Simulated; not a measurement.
# Mg2Bi2Yb, PBE: a self-consistent calculation at fixed positions

Program: an electronic-structure code (development build), plane waves with its own PAW datasets. The cell is a crystal's, with a point defect. It was generated, and needn't be a real material.

## Input

Lengths are in Å, energies in eV and positions fractional. Keys for the starting density, mixing and convergence are left out.

```yaml
crystal:
  lattice:
    - [2.366933, 4.130366, 0.043055]
    - [-2.574303, 4.250091, -0.005271]
    - [0.07818, 0.035291, 7.688752]
  atoms:
    - { symbol: Mg, position: [0.00586, 0.019726, 0.988361] }
    - { symbol: Bi, position: [0.667021, 0.661469, 0.23798] }
    - { symbol: Bi, position: [0.346276, 0.308179, 0.751447] }
    - { symbol: Mg, position: [0.689535, 0.648746, 0.633848] }
    - { symbol: Yb, position: [0.356479, 0.322498, 0.360947] }
kpoints:
  mp_grid: { grid: [4, 4, 3], shift: [0.0, 0.0, 0.0] }
magnetization:
  spin_polarized: false
scf:
  occupations: { method: fermi_dirac }
  lower_state_search: "off"
hamiltonian:
  pseudopotentials: { kind: paw }
  xc: pbe
basis:
  ecutwfc: 420
```

## Result

- Free energy: -42437.0728 eV per cell, -8487.4146 eV per atom (its zero depends on the PAW datasets)
- Energy extrapolated to zero smearing: -42437.0139 eV per cell
- Valence electrons: 74
- k-points at the start of the run: 26
- Spin: not polarised

Electrons near each atom are the smooth valence density's integral over a sphere (radii in Å: Mg 1.40, Bi 1.40, Yb 1.40). The spheres may overlap, only waves up to 11 Å⁻¹ are summed, and the values aren't ionic charges.

| Atom | Electrons |
|---|---|
| Mg 1 | 8.60 |
| Bi 2 | 13.06 |
| Bi 3 | 13.00 |
| Mg 4 | 8.85 |
| Yb 5 | 22.11 |

Long-wave Fourier components of the smooth valence density, as its integral over the cell times exp(-iG·r), in electrons:

| h k l | d, Å | Re | Im |
|---|---|---|---|
| 0 0 1 | 7.687 | -10.1 | -9.49 |
| 0 1 0 | 4.346 | -15.0 | -12.9 |
| 1 1 0 | 4.186 | -15.7 | 8.65 |
| 1 0 0 | 4.164 | -18.2 | -7.44 |
| 0 0 2 | 3.844 | -16.3 | 10.3 |
| 0 1 -1 | 3.804 | 15.1 | 1.04 |
| 0 1 1 | 3.763 | 15.7 | 11.1 |
| 1 0 1 | 3.695 | 16.4 | 11.2 |
| 1 1 1 | 3.692 | 16.0 | -5.35 |
| 1 1 -1 | 3.661 | 13.7 | -10.6 |
| 1 0 -1 | 3.628 | 16.3 | -1.70 |
| 0 1 -2 | 2.898 | -5.88 | 3.12 |
| 0 1 2 | 2.861 | 35.8 | 0.38 |
| 1 0 2 | 2.856 | 36.5 | -4.81 |

This state isn't known to be the ground state.
